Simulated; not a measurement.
# La2B4C3, PBE: a self-consistent calculation at fixed positions

Program: an electronic-structure code (development build), plane waves with its own PAW datasets. The cell is a crystal's, with a point defect. It was generated, and needn't be a real material.

## Input

Lengths are in Å, energies in eV and positions fractional. Keys for the starting density, mixing and convergence are left out.

```yaml
crystal:
  lattice:
    - [5.490743, -0.016598, 0.013916]
    - [-0.016598, 5.198934, -0.047136]
    - [0.010198, -0.034542, 3.937883]
  atoms:
    - { symbol: La, position: [0.00668, 0.99911, 0.001742] }
    - { symbol: La, position: [0.501094, 0.502082, 0.01105] }
    - { symbol: B, position: [0.358814, 0.86339, 0.499513] }
    - { symbol: B, position: [0.139145, 0.355407, 0.502198] }
    - { symbol: B, position: [0.643415, 0.139657, 0.508362] }
    - { symbol: B, position: [0.861099, 0.63147, 0.495688] }
    - { symbol: C, position: [0.165086, 0.653918, 0.498311] }
    - { symbol: C, position: [0.342848, 0.155564, 0.493123] }
    - { symbol: C, position: [0.835285, 0.337711, 0.495361] }
kpoints:
  mp_grid: { grid: [4, 4, 5], shift: [0.5, 0.0, 0.0] }
magnetization:
  spin_polarized: false
scf:
  occupations: { method: fermi_dirac, width: 0.0796 }
  lower_state_search: "off"
hamiltonian:
  pseudopotentials: { kind: paw }
  xc: pbe
total_charge: -1
basis:
  ecutwfc: 420
```

## Result

- Free energy: -13865.0836 eV per cell, -1540.5648 eV per atom (its zero depends on the PAW datasets)
- Energy extrapolated to zero smearing: -13865.0441 eV per cell
- Valence electrons: 47
- k-points at the start of the run: 40
- Spin: not polarised

Electrons near each atom are the smooth valence density's integral over a sphere (radii in Å: La 1.40, B 1.15, C 1.06). The spheres may overlap, only waves up to 11 Å⁻¹ are summed, and the values aren't ionic charges.

| Atom | Electrons |
|---|---|
| La 1 | 8.45 |
| La 2 | 8.45 |
| B 3 | 3.59 |
| B 4 | 3.84 |
| B 5 | 3.43 |
| B 6 | 3.32 |
| C 7 | 4.31 |
| C 8 | 4.34 |
| C 9 | 4.38 |

Long-wave Fourier components of the smooth valence density, as its integral over the cell times exp(-iG·r), in electrons:

| h k l | d, Å | Re | Im |
|---|---|---|---|
| 1 0 0 | 5.491 | 1.68 | -3.09 |
| 0 1 0 | 5.198 | -1.81 | -2.83 |
| 0 0 1 | 3.937 | -4.74 | -0.66 |
| 1 -1 0 | 3.787 | 3.64 | -2.85 |
| 1 1 0 | 3.763 | 7.88 | -0.42 |
| 1 0 1 | 3.207 | -1.30 | 2.21 |
| 1 0 -1 | 3.192 | -1.15 | 1.78 |
| 0 1 -1 | 3.166 | 1.36 | 1.99 |
| 0 1 1 | 3.112 | 1.33 | 2.60 |
| 1 -1 1 | 2.752 | 12.2 | 1.46 |
| 2 0 0 | 2.745 | 2.64 | 1.68 |
| 1 1 -1 | 2.733 | 8.99 | 0.10 |
| 1 1 1 | 2.708 | 8.58 | -0.27 |
| 1 -1 -1 | 2.707 | 12.1 | 2.00 |

This state isn't known to be the ground state.
